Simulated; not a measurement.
# Sr2Au3S2O2, PBEsol: a self-consistent calculation at fixed positions

Program: an electronic-structure code (development build), plane waves with its own PAW datasets. The cell is a known structure type with other elements put in, at an estimated volume. It was generated, and needn't be a real material.

## Input

Lengths are in Å, energies in eV and positions fractional. Keys for the starting density, mixing and convergence are left out.

```yaml
crystal:
  lattice:
    - [0.0, 4.0443, 0.0]
    - [4.0443, 0.0, 0.0]
    - [2.02215, 2.02215, -9.397581]
  atoms:
    - { symbol: Sr, position: [0.5921, 0.5921, 0.8158] }
    - { symbol: Sr, position: [0.4079, 0.4079, 0.1842] }
    - { symbol: Au, position: [0.0, 0.0, 0.0] }
    - { symbol: S, position: [0.171, 0.171, 0.658] }
    - { symbol: S, position: [0.829, 0.829, 0.342] }
    - { symbol: Au, position: [0.25, 0.75, 0.5] }
    - { symbol: Au, position: [0.75, 0.25, 0.5] }
    - { symbol: O, position: [0.0, 0.5, 0.0] }
    - { symbol: O, position: [0.5, 0.0, 0.0] }
kpoints:
  mp_grid: { grid: [5, 5, 2], shift: [0.0, 0.0, 0.0] }
magnetization:
  spin_polarized: false
scf:
  occupations: { method: fermi_dirac }
  lower_state_search: "off"
hamiltonian:
  pseudopotentials: { kind: paw }
  xc: pbesol
basis:
  ecutwfc: 420
```

## Result

- Free energy: -48900.5648 eV per cell, -5433.3961 eV per atom (its zero depends on the PAW datasets)
- Energy extrapolated to zero smearing: -48900.5511 eV per cell
- Valence electrons: 101
- k-points at the start of the run: 18
- Spin: not polarised

Electrons near each atom are the smooth valence density's integral over a sphere (radii in Å: Sr 1.40, Au 1.40, S 1.32, O 0.95). The spheres may overlap, only waves up to 11 Å⁻¹ are summed, and the values aren't ionic charges.

| Atom | Electrons |
|---|---|
| Sr 1 | 8.05 |
| Sr 2 | 8.05 |
| Au 3 | 18.32 |
| S 4 | 5.47 |
| S 5 | 5.47 |
| Au 6 | 18.05 |
| Au 7 | 18.05 |
| O 8 | 5.70 |
| O 9 | 5.70 |

Long-wave Fourier components of the smooth valence density, as its integral over the cell times exp(-iG·r), in electrons:

| h k l | d, Å | Re | Im |
|---|---|---|---|
| 0 0 1 | 9.398 | -5.11 | 0.00 |
| 0 0 2 | 4.699 | 44.0 | 0.00 |
| 0 1 0 | 3.954 | 7.54 | 0.00 |
| 0 1 1 | 3.954 | 7.54 | 0.00 |
| 1 0 0 | 3.954 | 7.54 | 0.00 |
| 1 0 1 | 3.954 | 7.54 | 0.00 |
| 0 1 2 | 3.398 | 8.26 | 0.00 |
| 0 1 -1 | 3.398 | 8.26 | 0.00 |
| 1 0 2 | 3.398 | 8.26 | 0.00 |
| 1 0 -1 | 3.398 | 8.26 | 0.00 |
| 0 0 3 | 3.132 | -6.72 | 0.00 |
| 1 1 1 | 2.860 | -6.41 | 0.00 |
| 1 -1 0 | 2.860 | -6.41 | 0.00 |
| 0 1 3 | 2.753 | 21.3 | 0.00 |

This state isn't known to be the ground state.
